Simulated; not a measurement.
# LaSb, a composed functional: a self-consistent calculation at fixed positions

Program: an electronic-structure code (development build), plane waves with its own PAW datasets. The cell matches entry 1538267 of the Crystallography Open Database, at 0.996 times its volume per atom.

## Input

Lengths are in Å, energies in eV and positions fractional. Keys for the starting density, mixing and convergence are left out.

```yaml
crystal:
  lattice:
    - [0.0, 3.24663125, 3.24663125]
    - [3.24663125, 0.0, 3.24663125]
    - [3.24663125, 3.24663125, 0.0]
  atoms:
    - { symbol: La, position: [0.0, 0.0, 0.0] }
    - { symbol: Sb, position: [0.5, 0.5, 0.5] }
kpoints:
  mp_grid: { grid: [3, 3, 3], shift: [0, 0, 0] }
magnetization:
  spin_polarized: false
scf:
  occupations: { method: fermi_dirac, width: 0.017 }
hamiltonian:
  pseudopotentials: { kind: paw }
  xc:
    exchange: pbe
    correlation: pbe
    exx: { coeff: 0.485, omega: 0.227 }
basis:
  ecutwfc: 420
```

## Result

The hybrid ran on the mesh above. Its free energy and density were then corrected to a 5×5×5 mesh, by adding the change that a PBE run showed between the two meshes.

- Free energy: -12754.9019 eV per cell, -6377.4509 eV per atom (its zero depends on the PAW datasets)
- Valence electrons: 26
- k-points at the start of the run: 4
- Spin: not polarised

Electrons near each atom are the smooth valence density's integral over a sphere (radii in Å: La 1.40, Sb 1.40). The spheres may overlap, only waves up to 11 Å⁻¹ are summed, and the values aren't ionic charges.

| Atom | Electrons |
|---|---|
| La 1 | 8.05 |
| Sb 2 | 13.35 |

Long-wave Fourier components of the smooth valence density, as its integral over the cell times exp(-iG·r), in electrons:

| h k l | d, Å | Re | Im |
|---|---|---|---|
| 0 0 1 | 3.749 | -5.22 | 0.00 |
| 0 1 0 | 3.749 | -5.22 | 0.00 |
| 1 0 0 | 3.749 | -5.22 | 0.00 |
| 1 1 1 | 3.749 | -5.22 | 0.00 |
| 0 1 1 | 3.247 | 14.0 | 0.00 |
| 1 0 1 | 3.247 | 14.0 | 0.00 |
| 1 1 0 | 3.247 | 14.0 | 0.00 |
| 0 1 -1 | 2.296 | 9.01 | 0.00 |
| 1 0 -1 | 2.296 | 9.01 | 0.00 |
| 1 1 2 | 2.296 | 9.01 | 0.00 |
| 1 2 1 | 2.296 | 9.01 | 0.00 |
| 1 -1 0 | 2.296 | 9.01 | 0.00 |
| 2 1 1 | 2.296 | 9.01 | 0.00 |
| 1 1 -1 | 1.958 | -4.25 | 0.00 |

This state isn't known to be the ground state.
